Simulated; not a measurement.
# Ir4Ho2, a composed functional: a self-consistent calculation at fixed positions

Program: an electronic-structure code (development build), plane waves with its own PAW datasets. The cell is a known structure type with other elements put in, at an estimated volume. It was generated, and needn't be a real material.

## Input

Lengths are in Å, energies in eV and positions fractional. Keys for the starting density, mixing and convergence are left out.

```yaml
crystal:
  lattice:
    - [0.0, 3.70526, 3.70526]
    - [3.70526, 0.0, 3.70526]
    - [3.70526, 3.70526, 0.0]
  atoms:
    - { symbol: Ir, position: [0.625, 0.625, 0.625] }
    - { symbol: Ir, position: [0.125, 0.625, 0.625] }
    - { symbol: Ir, position: [0.625, 0.625, 0.125] }
    - { symbol: Ir, position: [0.625, 0.125, 0.625] }
    - { symbol: Ho, position: [0.0, 0.0, 0.0] }
    - { symbol: Ho, position: [0.25, 0.25, 0.25] }
kpoints:
  mp_grid: { grid: [4, 4, 4], shift: [0.0, 0.0, 0.0] }
magnetization:
  spin_polarized: false
scf:
  occupations: { method: methfessel_paxton, width: 0.023 }
  lower_state_search: "off"
hamiltonian:
  pseudopotentials: { kind: paw }
  xc:
    exchange: { pbe: { weight: 1.0, kappa: 1.295, mu: 0.2244 } }
    correlation: pbe
basis:
  ecutwfc: 420
```

## Result

- Free energy: -70481.1383 eV per cell, -11746.8564 eV per atom (its zero depends on the PAW datasets)
- Energy extrapolated to zero smearing: -70481.1385 eV per cell
- Valence electrons: 110
- k-points at the start of the run: 8
- Spin: not polarised

Electrons near each atom are the smooth valence density's integral over a sphere (radii in Å: Ir 1.40, Ho 1.40). The spheres may overlap, only waves up to 11 Å⁻¹ are summed, and the values aren't ionic charges.

| Atom | Electrons |
|---|---|
| Ir 1 | 16.27 |
| Ir 2 | 16.27 |
| Ir 3 | 16.27 |
| Ir 4 | 16.27 |
| Ho 5 | 19.13 |
| Ho 6 | 19.13 |

Long-wave Fourier components of the smooth valence density, as its integral over the cell times exp(-iG·r), in electrons:

| h k l | d, Å | Re | Im |
|---|---|---|---|
| 0 1 0 | 4.279 | -1.74 | 1.74 |
| 1 0 0 | 4.279 | -1.74 | 1.74 |
| 1 1 1 | 4.279 | -1.74 | -1.74 |
| 0 0 1 | 4.279 | -1.74 | 1.74 |
| 1 2 1 | 2.620 | 24.4 | 0.00 |
| 2 1 1 | 2.620 | 24.4 | 0.00 |
| 0 1 -1 | 2.620 | 24.4 | 0.00 |
| 1 0 -1 | 2.620 | 24.4 | 0.00 |
| 1 1 2 | 2.620 | 24.4 | 0.00 |
| 1 -1 0 | 2.620 | 24.4 | 0.00 |
| 0 2 1 | 2.234 | 20.3 | 20.3 |
| 1 2 2 | 2.234 | 20.3 | -20.3 |
| 2 0 1 | 2.234 | 20.3 | 20.3 |
| 2 1 2 | 2.234 | 20.3 | -20.3 |

This state isn't known to be the ground state.
